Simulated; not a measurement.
# Se4La2RbMo, r2SCAN: a self-consistent calculation at fixed positions

Program: an electronic-structure code (development build), plane waves with its own PAW datasets. The cell is a crystal's, with a point defect. It was generated, and needn't be a real material.

## Input

Lengths are in Å, energies in eV and positions fractional. Keys for the starting density, mixing and convergence are left out.

```yaml
crystal:
  lattice:
    - [6.29708, 3.6644, -0.097064]
    - [-2.117995, 3.697255, 0.018558]
    - [1.995919, 1.20016, 7.683527]
  atoms:
    - { symbol: Se, position: [0.260837, 0.518934, 0.698266] }
    - { symbol: Se, position: [0.738148, 0.018222, 0.731184] }
    - { symbol: Se, position: [0.254079, 0.052849, 0.305827] }
    - { symbol: Se, position: [0.748736, 0.48151, 0.260535] }
    - { symbol: La, position: [0.996342, 0.516137, 0.478661] }
    - { symbol: La, position: [0.481143, 0.965901, 0.505727] }
    - { symbol: Rb, position: [0.983807, 0.004679, 0.996136] }
    - { symbol: Mo, position: [0.521391, 0.488247, 0.981858] }
kpoints:
  mp_grid: { grid: [3, 4, 3], shift: [0.5, 0.5, 0.0] }
magnetization:
  spin_polarized: false
scf:
  occupations: { method: fermi_dirac }
  lower_state_search: "off"
hamiltonian:
  pseudopotentials: { kind: paw }
  xc: r2scan
basis:
  ecutwfc: 500
```

## Result

- Free energy: -42695.2216 eV per cell, -5336.9027 eV per atom (its zero depends on the PAW datasets)
- Energy extrapolated to zero smearing: -42695.1262 eV per cell
- Valence electrons: 109
- k-points at the start of the run: 18
- Spin: not polarised

Electrons near each atom are the smooth valence density's integral over a sphere (radii in Å: Se 1.40, La 1.40, Rb 1.40, Mo 1.40). The spheres may overlap, only waves up to 11 Å⁻¹ are summed, and the values aren't ionic charges.

| Atom | Electrons |
|---|---|
| Se 1 | 15.21 |
| Se 2 | 15.08 |
| Se 3 | 15.24 |
| Se 4 | 15.13 |
| La 5 | 8.19 |
| La 6 | 8.31 |
| Rb 7 | 7.51 |
| Mo 8 | 12.07 |

Long-wave Fourier components of the smooth valence density, as its integral over the cell times exp(-iG·r), in electrons:

| h k l | d, Å | Re | Im |
|---|---|---|---|
| 0 0 1 | 7.714 | -10.5 | 0.81 |
| 1 0 0 | 7.001 | -7.26 | 1.60 |
| 1 0 1 | 6.092 | -3.71 | 5.97 |
| 1 0 -1 | 4.589 | -3.73 | 12.9 |
| 0 1 0 | 4.261 | -4.88 | -4.72 |
| 1 0 2 | 3.861 | -0.69 | -3.33 |
| 0 0 2 | 3.857 | -18.5 | 2.79 |
| 0 1 1 | 3.744 | -9.75 | 0.45 |
| 0 1 -1 | 3.716 | 0.54 | -3.17 |
| 1 1 0 | 3.646 | 3.99 | -0.92 |
| 1 -1 0 | 3.633 | 2.98 | -0.97 |
| 2 0 1 | 3.583 | 14.5 | -2.53 |
| 1 1 1 | 3.509 | -21.4 | 7.30 |
| 2 0 0 | 3.500 | -24.6 | 0.31 |

This state isn't known to be the ground state.
